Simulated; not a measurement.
# Sc2Ce2B2, PBE: a self-consistent calculation at fixed positions

Program: an electronic-structure code (development build), plane waves with its own PAW datasets. The cell is a known structure type with other elements put in, at an estimated volume. It was generated, and needn't be a real material.

## Input

Lengths are in Å, energies in eV and positions fractional. Keys for the starting density, mixing and convergence are left out.

```yaml
crystal:
  lattice:
    - [0.0, 4.082342, 0.0]
    - [4.082342, 0.0, 0.0]
    - [2.041171, 2.041171, -7.499344]
  atoms:
    - { symbol: Sc, position: [0.5, 0.0, 0.0] }
    - { symbol: Sc, position: [0.0, 0.5, 0.0] }
    - { symbol: Ce, position: [0.326, 0.326, 0.348] }
    - { symbol: Ce, position: [0.674, 0.674, 0.652] }
    - { symbol: B, position: [0.124, 0.124, 0.752] }
    - { symbol: B, position: [0.876, 0.876, 0.248] }
kpoints:
  mp_grid: { grid: [5, 5, 3], shift: [0.0, 0.0, 0.0] }
magnetization:
  spin_polarized: false
scf:
  occupations: { method: fermi_dirac }
  lower_state_search: "off"
hamiltonian:
  pseudopotentials: { kind: paw }
  xc: pbe
basis:
  ecutwfc: 420
```

## Result

- Free energy: -17734.3012 eV per cell, -2955.7169 eV per atom (its zero depends on the PAW datasets)
- Energy extrapolated to zero smearing: -17734.0803 eV per cell
- Valence electrons: 52
- k-points at the start of the run: 24
- Spin: not polarised

Electrons near each atom are the smooth valence density's integral over a sphere (radii in Å: Sc 1.40, Ce 1.40, B 1.15). The spheres may overlap, only waves up to 11 Å⁻¹ are summed, and the values aren't ionic charges.

| Atom | Electrons |
|---|---|
| Sc 1 | 9.66 |
| Sc 2 | 9.66 |
| Ce 3 | 9.33 |
| Ce 4 | 9.33 |
| B 5 | 2.44 |
| B 6 | 2.44 |

Long-wave Fourier components of the smooth valence density, as its integral over the cell times exp(-iG·r), in electrons:

| h k l | d, Å | Re | Im |
|---|---|---|---|
| 0 0 1 | 7.499 | 8.18 | 0.00 |
| 0 1 0 | 3.939 | -3.28 | 0.00 |
| 0 1 1 | 3.939 | -3.28 | 0.00 |
| 1 0 0 | 3.939 | -3.28 | 0.00 |
| 1 0 1 | 3.939 | -3.28 | 0.00 |
| 0 0 2 | 3.750 | 6.83 | 0.00 |
| 0 1 2 | 3.162 | 7.63 | 0.00 |
| 0 1 -1 | 3.162 | 7.63 | 0.00 |
| 1 0 2 | 3.162 | 7.63 | 0.00 |
| 1 0 -1 | 3.162 | 7.63 | 0.00 |
| 1 1 1 | 2.887 | -1.08 | 0.00 |
| 1 -1 0 | 2.887 | -1.09 | 0.00 |
| 1 1 0 | 2.694 | -15.7 | 0.00 |
| 1 1 2 | 2.694 | -15.7 | 0.00 |

This state isn't known to be the ground state.
